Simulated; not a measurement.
# Pt2ZnH, PBE with spin-orbit coupling: a self-consistent calculation at fixed positions

Program: an electronic-structure code (development build), plane waves with its own PAW datasets. The cell is a known structure type with other elements put in, then strained and with its atoms displaced. It was generated, and needn't be a real material.

## Input

Lengths are in Å, energies in eV and positions fractional. Keys for the starting density, mixing and convergence are left out.

```yaml
crystal:
  lattice:
    - [2.696031, -0.03058, -0.047603]
    - [-0.03058, 2.748791, 0.024899]
    - [-0.118843, 0.062162, 6.679602]
  atoms:
    - { symbol: Pt, position: [0.518112, 0.485301, 0.226443] }
    - { symbol: Pt, position: [0.468655, 0.511433, 0.760596] }
    - { symbol: Zn, position: [0.020373, 0.963816, 0.025536] }
    - { symbol: H, position: [0.954784, 0.996962, 0.498757] }
kpoints:
  mp_grid: { grid: [7, 7, 3], shift: [0.0, 0.0, 0.0] }
magnetization:
  noncollinear: true
  spin_orbit: true
scf:
  occupations: { method: fermi_dirac }
hamiltonian:
  pseudopotentials: { kind: paw_fr }
  xc: pbe
basis:
  ecutwfc: 420
```

## Result

- Free energy: -28448.0399 eV per cell, -7112.0100 eV per atom (its zero depends on the PAW datasets)
- Energy extrapolated to zero smearing: -28448.0116 eV per cell
- Valence electrons: 49
- k-points at the start of the run: 74
- Spin: spinor wavefunctions, with every site's spin moment under 0.01 μB

Electrons near each atom are the smooth valence density's integral over a sphere (radii in Å: Pt 1.40, Zn 1.40, H 0.66). The spheres may overlap, only waves up to 11 Å⁻¹ are summed, and the values aren't ionic charges.

| Atom | Electrons |
|---|---|
| Pt 1 | 17.33 |
| Pt 2 | 17.02 |
| Zn 3 | 12.55 |
| H 4 | 0.44 |

Long-wave Fourier components of the smooth valence density, as its integral over the cell times exp(-iG·r), in electrons:

| h k l | d, Å | Re | Im |
|---|---|---|---|
| 0 0 1 | 6.676 | 13.4 | -1.62 |
| 0 0 2 | 3.338 | -14.0 | -4.72 |
| 0 1 0 | 2.748 | -11.4 | 1.64 |
| 1 0 0 | 2.694 | -10.8 | -1.67 |
| 0 1 1 | 2.557 | 3.63 | 0.34 |
| 1 0 -1 | 2.530 | 2.37 | 0.09 |
| 0 1 -1 | 2.525 | 6.00 | 2.88 |
| 1 0 1 | 2.469 | 7.46 | -2.19 |
| 0 0 3 | 2.225 | 0.77 | -3.84 |
| 0 1 2 | 2.140 | 20.6 | 0.64 |
| 1 0 -2 | 2.134 | 20.1 | 0.85 |
| 0 1 -2 | 2.103 | 19.7 | 2.48 |
| 1 0 2 | 2.061 | 19.5 | -1.08 |
| 1 -1 0 | 1.945 | 17.9 | -1.71 |

This state isn't known to be the ground state.
